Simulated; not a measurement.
# YNaS2, r2SCAN: a self-consistent calculation at fixed positions

Program: an electronic-structure code (development build), plane waves with its own PAW datasets. The cell is strained, with displaced atoms. It was generated, and needn't be a real material.

## Input

Lengths are in Å, energies in eV and positions fractional. Keys for the starting density, mixing and convergence are left out.

```yaml
crystal:
  lattice:
    - [3.82307, -0.011046, -0.001668]
    - [-1.921101, 3.300823, 0.009629]
    - [-1.917514, 1.120937, 6.349417]
  atoms:
    - { symbol: "Y", position: [0.432765, 0.556919, 0.46124] }
    - { symbol: Na, position: [0.95532, 0.874679, 0.959164] }
    - { symbol: S, position: [0.334698, 0.804124, 0.719677] }
    - { symbol: S, position: [0.719446, 0.232826, 0.228515] }
kpoints:
  mp_grid: { grid: [6, 6, 3], shift: [0.5, 0.0, 0.0] }
magnetization:
  spin_polarized: false
scf:
  occupations: { method: gaussian, width: 0.0221 }
  lower_state_search: "off"
hamiltonian:
  pseudopotentials: { kind: paw }
  xc: r2scan
basis:
  ecutwfc: 500
```

## Result

- Free energy: -7167.2134 eV per cell, -1791.8033 eV per atom (its zero depends on the PAW datasets)
- Energy extrapolated to zero smearing: -7167.2134 eV per cell
- Valence electrons: 32
- k-points at the start of the run: 54
- Spin: not polarised

Electrons near each atom are the smooth valence density's integral over a sphere (radii in Å: Y 1.40, Na 1.40, S 1.32). The spheres may overlap, only waves up to 11 Å⁻¹ are summed, and the values aren't ionic charges.

| Atom | Electrons |
|---|---|
| Y 1 | 9.06 |
| Na 2 | 8.54 |
| S 3 | 5.55 |
| S 4 | 5.56 |

Long-wave Fourier components of the smooth valence density, as the integral over the cell of the density times exp(-iG·r), in electrons:

| h k l | d, Å | Re | Im |
|---|---|---|---|
| 0 0 1 | 6.346 | -1.01 | -0.10 |
| 1 -1 -1 | 3.268 | 1.08 | -7.96 |
| 1 0 0 | 3.251 | -0.80 | -0.08 |
| 0 1 0 | 3.244 | 0.90 | 6.73 |
| 0 0 2 | 3.173 | 5.22 | 4.07 |
| 1 -1 0 | 3.127 | 4.03 | 0.95 |
| 0 1 1 | 3.119 | 3.12 | 4.96 |
| 1 0 -1 | 3.115 | 7.11 | 2.93 |
| 1 -1 -2 | 2.725 | 11.9 | -5.78 |
| 1 0 1 | 2.714 | 13.5 | 6.09 |
| 0 1 -1 | 2.703 | 13.4 | -0.55 |
| 0 1 2 | 2.498 | -2.99 | 5.29 |
| 1 -1 1 | 2.496 | 3.45 | -5.18 |
| 1 0 -2 | 2.491 | 3.16 | -1.90 |

This state isn't known to be the ground state.
